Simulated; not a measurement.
# Sr2H2I2, PBE: a self-consistent calculation at fixed positions

Program: an electronic-structure code (development build), plane waves with its own PAW datasets. The cell matches entry 9009184 of the Crystallography Open Database, at 1.016 times its volume per atom.

## Input

Lengths are in Å, energies in eV and positions fractional. Keys for the starting density, mixing and convergence are left out.

```yaml
crystal:
  lattice:
    - [4.394566, 0.0, 0.0]
    - [0.0, 4.394566, 0.0]
    - [0.0, 0.0, 8.495558]
  atoms:
    - { symbol: Sr, position: [0.0, 0.5, 0.2] }
    - { symbol: Sr, position: [0.5, 0.0, 0.8] }
    - { symbol: H, position: [0.0, 0.0, 0.0] }
    - { symbol: H, position: [0.5, 0.5, 0.0] }
    - { symbol: I, position: [0.0, 0.5, 0.7] }
    - { symbol: I, position: [0.5, 0.0, 0.3] }
kpoints:
  mp_grid: { grid: [4, 4, 2], shift: [0.5, 0.5, 0.5] }
magnetization:
  spin_polarized: false
scf:
  occupations: { method: fermi_dirac }
  lower_state_search: "off"
hamiltonian:
  pseudopotentials: { kind: paw }
  xc: pbe
basis:
  ecutwfc: 420
```

## Result

- Free energy: -22151.9970 eV per cell, -3691.9995 eV per atom (its zero depends on the PAW datasets)
- Energy extrapolated to zero smearing: -22151.9970 eV per cell
- Valence electrons: 56
- k-points at the start of the run: 3
- Spin: not polarised

Electrons near each atom are the smooth valence density's integral over a sphere (radii in Å: Sr 1.40, H 0.66, I 1.40). The spheres may overlap, only waves up to 11 Å⁻¹ are summed, and the values aren't ionic charges.

| Atom | Electrons |
|---|---|
| Sr 1 | 7.99 |
| Sr 2 | 7.99 |
| H 3 | 0.60 |
| H 4 | 0.60 |
| I 5 | 15.19 |
| I 6 | 15.19 |

Long-wave Fourier components of the smooth valence density, as its integral over the cell times exp(-iG·r), in electrons:

| h k l | d, Å | Re | Im |
|---|---|---|---|
| 0 0 1 | 8.496 | -2.21 | 0.00 |
| 0 0 2 | 4.248 | -29.1 | 0.00 |
| 0 1 1 | 3.903 | 0.00 | -12.1 |
| 0 1 -1 | 3.903 | 0.00 | 12.1 |
| 1 0 1 | 3.903 | 0.00 | 12.1 |
| 1 0 -1 | 3.903 | 0.00 | -12.1 |
| 1 1 0 | 3.107 | -28.8 | 0.00 |
| 1 -1 0 | 3.107 | -28.8 | 0.00 |
| 0 1 2 | 3.054 | 0.00 | 17.7 |
| 0 1 -2 | 3.054 | 0.00 | -17.7 |
| 1 0 2 | 3.054 | 0.00 | -17.7 |
| 1 0 -2 | 3.054 | 0.00 | 17.7 |
| 1 1 1 | 2.918 | 4.92 | 0.00 |
| 1 1 -1 | 2.918 | 4.92 | 0.00 |

This state isn't known to be the ground state.
